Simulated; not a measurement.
# Ba2In4Ir, r2SCAN: a self-consistent calculation at fixed positions

Program: an electronic-structure code (development build), plane waves with its own PAW datasets. The cell is a crystal's, with a point defect. It was generated, and needn't be a real material.

## Input

Lengths are in Å, energies in eV and positions fractional. Keys for the starting density, mixing and convergence are left out.

```yaml
crystal:
  lattice:
    - [4.356914, -0.069855, -0.152529]
    - [2.269168, -6.052635, -0.140841]
    - [0.277325, -0.090418, -7.967155]
  atoms:
    - { symbol: Ba, position: [0.076019, 0.882354, 0.734206] }
    - { symbol: Ba, position: [0.926769, 0.11763, 0.266441] }
    - { symbol: In, position: [0.343019, 0.352945, 0.928661] }
    - { symbol: In, position: [0.66632, 0.691709, 0.427139] }
    - { symbol: In, position: [0.674978, 0.683731, 0.080395] }
    - { symbol: In, position: [0.33903, 0.311417, 0.551071] }
    - { symbol: Ir, position: [0.8329, 0.43662, 0.760257] }
kpoints:
  mp_grid: { grid: [5, 3, 3], shift: [0.0, 0.0, 0.5] }
magnetization:
  spin_polarized: false
scf:
  occupations: { method: gaussian, width: 0.1666 }
  lower_state_search: "off"
hamiltonian:
  pseudopotentials: { kind: paw }
  xc: r2scan
basis:
  ecutwfc: 500
```

## Result

- Free energy: -46327.1062 eV per cell, -6618.1580 eV per atom (its zero depends on the PAW datasets)
- Energy extrapolated to zero smearing: -46327.0771 eV per cell
- Valence electrons: 89
- k-points at the start of the run: 23
- Spin: not polarised

Electrons near each atom are the smooth valence density's integral over a sphere (radii in Å: Ba 1.40, In 1.40, Ir 1.40). The spheres may overlap, only waves up to 11 Å⁻¹ are summed, and the values aren't ionic charges.

| Atom | Electrons |
|---|---|
| Ba 1 | 7.39 |
| Ba 2 | 7.39 |
| In 3 | 11.61 |
| In 4 | 11.48 |
| In 5 | 11.45 |
| In 6 | 11.57 |
| Ir 7 | 16.03 |

Long-wave Fourier components of the smooth valence density, as its integral over the cell times exp(-iG·r), in electrons:

| h k l | d, Å | Re | Im |
|---|---|---|---|
| 0 0 1 | 7.951 | -1.50 | 13.6 |
| 0 1 0 | 6.014 | -22.3 | -4.38 |
| 0 1 1 | 4.845 | 8.35 | -12.0 |
| 0 1 -1 | 4.750 | -16.3 | 13.8 |
| 1 1 0 | 4.128 | -12.1 | -10.9 |
| 1 0 0 | 4.050 | -3.62 | 11.6 |
| 0 0 2 | 3.976 | 1.41 | 2.88 |
| 1 1 1 | 3.778 | -1.56 | 0.99 |
| 1 0 1 | 3.696 | 6.74 | 7.51 |
| 1 1 -1 | 3.560 | 4.11 | -0.74 |
| 1 0 -1 | 3.528 | -6.19 | -5.01 |
| 0 1 2 | 3.348 | -2.26 | -0.25 |
| 0 1 -2 | 3.286 | -7.17 | 5.36 |
| 0 2 0 | 3.007 | -10.7 | 9.02 |

This state isn't known to be the ground state.
